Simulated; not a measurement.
# Hg2Na4O8, r2SCAN: a self-consistent calculation at fixed positions

Program: an electronic-structure code (development build), plane waves with its own PAW datasets. The cell is a known structure type with other elements put in, at an estimated volume. It was generated, and needn't be a real material.

## Input

Lengths are in Å, energies in eV and positions fractional. Keys for the starting density, mixing and convergence are left out.

```yaml
crystal:
  lattice:
    - [0.0, 4.685979, 4.685979]
    - [4.685979, 0.0, 4.685979]
    - [4.685979, 4.685979, 0.0]
  atoms:
    - { symbol: Hg, position: [0.375, 0.375, 0.375] }
    - { symbol: Hg, position: [0.625, 0.625, 0.625] }
    - { symbol: Na, position: [0.0, 0.0, 0.0] }
    - { symbol: Na, position: [0.5, 0.0, 0.0] }
    - { symbol: Na, position: [0.0, 0.0, 0.5] }
    - { symbol: Na, position: [0.0, 0.5, 0.0] }
    - { symbol: O, position: [0.22968, 0.22968, 0.22968] }
    - { symbol: O, position: [0.18904, 0.77032, 0.77032] }
    - { symbol: O, position: [0.22968, 0.22968, 0.81096] }
    - { symbol: O, position: [0.77032, 0.18904, 0.77032] }
    - { symbol: O, position: [0.81096, 0.22968, 0.22968] }
    - { symbol: O, position: [0.77032, 0.77032, 0.77032] }
    - { symbol: O, position: [0.22968, 0.81096, 0.22968] }
    - { symbol: O, position: [0.77032, 0.77032, 0.18904] }
kpoints:
  mp_grid: { grid: [4, 4, 4], shift: [0.0, 0.0, 0.0] }
magnetization:
  spin_polarized: false
scf:
  occupations: { method: fermi_dirac }
  lower_state_search: "off"
hamiltonian:
  pseudopotentials: { kind: paw }
  xc: r2scan
basis:
  ecutwfc: 500
```

## Result

- Free energy: -38135.2849 eV per cell, -2723.9489 eV per atom (its zero depends on the PAW datasets)
- Energy extrapolated to zero smearing: -38134.8380 eV per cell
- Valence electrons: 124
- k-points at the start of the run: 8
- Spin: not polarised

Electrons near each atom are the smooth valence density's integral over a sphere (radii in Å: Hg 1.40, Na 1.40, O 0.95). The spheres may overlap, only waves up to 11 Å⁻¹ are summed, and the values aren't ionic charges.

| Atom | Electrons |
|---|---|
| Hg 1 | 18.28 |
| Hg 2 | 18.28 |
| Na 3 | 8.88 |
| Na 4 | 8.88 |
| Na 5 | 8.88 |
| Na 6 | 8.88 |
| O 7 | 5.36 |
| O 8 | 5.36 |
| O 9 | 5.36 |
| O 10 | 5.36 |
| O 11 | 5.36 |
| O 12 | 5.36 |
| O 13 | 5.36 |
| O 14 | 5.36 |

Long-wave Fourier components of the smooth valence density, as its integral over the cell times exp(-iG·r), in electrons:

| h k l | d, Å | Re | Im |
|---|---|---|---|
| 0 0 1 | 5.411 | 0.50 | 0.00 |
| 0 1 0 | 5.411 | 0.50 | 0.00 |
| 1 0 0 | 5.411 | 0.50 | 0.00 |
| 1 1 1 | 5.411 | -0.50 | 0.00 |
| 0 1 -1 | 3.313 | 29.0 | 0.00 |
| 1 0 -1 | 3.313 | 29.0 | 0.00 |
| 1 1 2 | 3.313 | -29.0 | 0.00 |
| 1 -1 0 | 3.313 | 29.0 | 0.00 |
| 1 2 1 | 3.313 | -29.0 | 0.00 |
| 2 1 1 | 3.313 | -29.0 | 0.00 |
| 0 1 2 | 2.826 | 27.5 | 0.00 |
| 0 2 1 | 2.826 | 27.5 | 0.00 |
| 1 0 2 | 2.826 | 27.5 | 0.00 |
| 1 1 -1 | 2.826 | -27.5 | 0.00 |

This state isn't known to be the ground state.
